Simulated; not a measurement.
# K2H8Ga2, r2SCAN: a self-consistent calculation at fixed positions

Program: an electronic-structure code (development build), plane waves with its own PAW datasets. The cell is a known structure type with other elements put in, at an estimated volume. It was generated, and needn't be a real material.

## Input

Lengths are in Å, energies in eV and positions fractional. Keys for the starting density, mixing and convergence are left out.

```yaml
crystal:
  lattice:
    - [0.0, 5.529072, 0.0]
    - [5.529072, 0.0, 0.0]
    - [2.764536, 2.764536, -6.431788]
  atoms:
    - { symbol: K, position: [0.375, 0.125, 0.75] }
    - { symbol: K, position: [0.625, 0.875, 0.25] }
    - { symbol: H, position: [0.8952, 0.7999, 0.9182] }
    - { symbol: H, position: [0.2999, 0.1866, 0.4182] }
    - { symbol: H, position: [0.6866, 0.2819, 0.9182] }
    - { symbol: H, position: [0.7819, 0.3952, 0.4182] }
    - { symbol: H, position: [0.1048, 0.2001, 0.0818] }
    - { symbol: H, position: [0.7001, 0.8134, 0.5818] }
    - { symbol: H, position: [0.3134, 0.7181, 0.0818] }
    - { symbol: H, position: [0.2181, 0.6048, 0.5818] }
    - { symbol: Ga, position: [0.875, 0.625, 0.75] }
    - { symbol: Ga, position: [0.125, 0.375, 0.25] }
kpoints:
  mp_grid: { grid: [4, 4, 3], shift: [0.5, 0.5, 0.0] }
magnetization:
  spin_polarized: false
scf:
  occupations: { method: fermi_dirac, width: 0.0129 }
  lower_state_search: "off"
hamiltonian:
  pseudopotentials: { kind: paw }
  xc: r2scan
basis:
  ecutwfc: 500
```

## Result

- Free energy: -10792.8827 eV per cell, -899.4069 eV per atom (its zero depends on the PAW datasets)
- Energy extrapolated to zero smearing: -10792.8827 eV per cell
- Valence electrons: 52
- k-points at the start of the run: 24
- Spin: not polarised

Electrons near each atom are the smooth valence density's integral over a sphere (radii in Å: K 1.40, H 0.66, Ga 1.40). The spheres may overlap, only waves up to 11 Å⁻¹ are summed, and the values aren't ionic charges.

| Atom | Electrons |
|---|---|
| K 1 | 7.83 |
| K 2 | 7.83 |
| H 3 | 0.61 |
| H 4 | 0.61 |
| H 5 | 0.61 |
| H 6 | 0.61 |
| H 7 | 0.61 |
| H 8 | 0.61 |
| H 9 | 0.61 |
| H 10 | 0.61 |
| Ga 11 | 11.77 |
| Ga 12 | 11.77 |

Long-wave Fourier components of the smooth valence density, as the integral over the cell of the density times exp(-iG·r), in electrons:

| h k l | d, Å | Re | Im |
|---|---|---|---|
| 0 1 0 | 5.080 | -6.42 | 0.00 |
| 0 1 1 | 5.080 | -6.42 | 0.00 |
| 1 0 0 | 5.080 | 6.42 | 0.00 |
| 1 0 1 | 5.080 | -6.42 | 0.00 |
| 0 1 2 | 3.388 | 7.54 | 0.00 |
| 0 1 -1 | 3.388 | 7.54 | 0.00 |
| 1 0 2 | 3.388 | -7.54 | 0.00 |
| 1 0 -1 | 3.388 | 7.54 | 0.00 |
| 1 1 0 | 3.341 | -29.9 | 0.00 |
| 1 1 2 | 3.341 | 29.9 | 0.00 |
| 1 -1 1 | 3.341 | 29.9 | 0.00 |
| 1 -1 -1 | 3.341 | -29.9 | 0.00 |
| 0 0 2 | 3.216 | -26.3 | 0.00 |
| 0 2 1 | 2.764 | 24.6 | 0.00 |

This state isn't known to be the ground state.
